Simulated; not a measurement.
# KAlSe2O8, r2SCAN: a self-consistent calculation at fixed positions

Program: an electronic-structure code (development build), plane waves with its own PAW datasets. The cell is a known structure type with other elements put in, then strained and with its atoms displaced. It was generated, and needn't be a real material.

## Input

Lengths are in Å, energies in eV and positions fractional. Keys for the starting density, mixing and convergence are left out.

```yaml
crystal:
  lattice:
    - [4.767191, -0.022972, 0.000541]
    - [-2.40349, 4.135081, -0.005615]
    - [0.000915, -0.010438, 8.104942]
  atoms:
    - { symbol: K, position: [0.998949, 0.002275, 0.999885] }
    - { symbol: Al, position: [0.999705, 0.999583, 0.497217] }
    - { symbol: Se, position: [0.34204, 0.673226, 0.222807] }
    - { symbol: Se, position: [0.667572, 0.324474, 0.78086] }
    - { symbol: O, position: [0.330138, 0.667089, 0.015778] }
    - { symbol: O, position: [0.648645, 0.328887, 0.980302] }
    - { symbol: O, position: [0.332664, 0.351415, 0.314645] }
    - { symbol: O, position: [0.646281, 0.982825, 0.316869] }
    - { symbol: O, position: [0.008145, 0.674254, 0.316135] }
    - { symbol: O, position: [0.336985, 0.326578, 0.676522] }
    - { symbol: O, position: [0.986425, 0.673797, 0.683113] }
    - { symbol: O, position: [0.674671, 0.024652, 0.681646] }
kpoints:
  mp_grid: { grid: [5, 5, 3], shift: [0.0, 0.0, 0.5] }
magnetization:
  spin_polarized: false
scf:
  occupations: { method: gaussian, width: 0.0595 }
  lower_state_search: "off"
hamiltonian:
  pseudopotentials: { kind: paw }
  xc: r2scan
basis:
  ecutwfc: 500
```

## Result

- Free energy: -17579.7157 eV per cell, -1464.9763 eV per atom (its zero depends on the PAW datasets)
- Energy extrapolated to zero smearing: -17579.7157 eV per cell
- Valence electrons: 92
- k-points at the start of the run: 38
- Spin: not polarised

Electrons near each atom are the smooth valence density's integral over a sphere (radii in Å: K 1.40, Al 1.40, Se 1.40, O 0.95). The spheres may overlap, only waves up to 11 Å⁻¹ are summed, and the values aren't ionic charges.

| Atom | Electrons |
|---|---|
| K 1 | 7.89 |
| Al 2 | 1.72 |
| Se 3 | 17.58 |
| Se 4 | 17.40 |
| O 5 | 5.71 |
| O 6 | 5.78 |
| O 7 | 5.75 |
| O 8 | 5.81 |
| O 9 | 5.69 |
| O 10 | 5.67 |
| O 11 | 5.67 |
| O 12 | 5.78 |

Long-wave Fourier components of the smooth valence density, as its integral over the cell times exp(-iG·r), in electrons:

| h k l | d, Å | Re | Im |
|---|---|---|---|
| 0 0 1 | 8.105 | 8.36 | -0.10 |
| 1 -1 0 | 4.144 | -10.5 | -0.08 |
| 0 1 0 | 4.123 | -9.11 | -0.01 |
| 1 0 0 | 4.110 | -11.6 | -0.02 |
| 0 0 2 | 4.053 | -26.2 | 0.30 |
| 1 -1 1 | 3.692 | 20.2 | -0.65 |
| 1 -1 -1 | 3.688 | -23.6 | 0.44 |
| 0 1 -1 | 3.679 | -24.2 | -1.04 |
| 0 1 1 | 3.671 | 21.4 | 0.40 |
| 1 0 -1 | 3.667 | 19.7 | -1.04 |
| 1 0 1 | 3.664 | -23.6 | 1.15 |
| 1 -1 2 | 2.900 | 18.2 | -1.27 |
| 1 -1 -2 | 2.895 | 4.08 | 0.52 |
| 0 1 -2 | 2.894 | 2.77 | 0.01 |

This state isn't known to be the ground state.
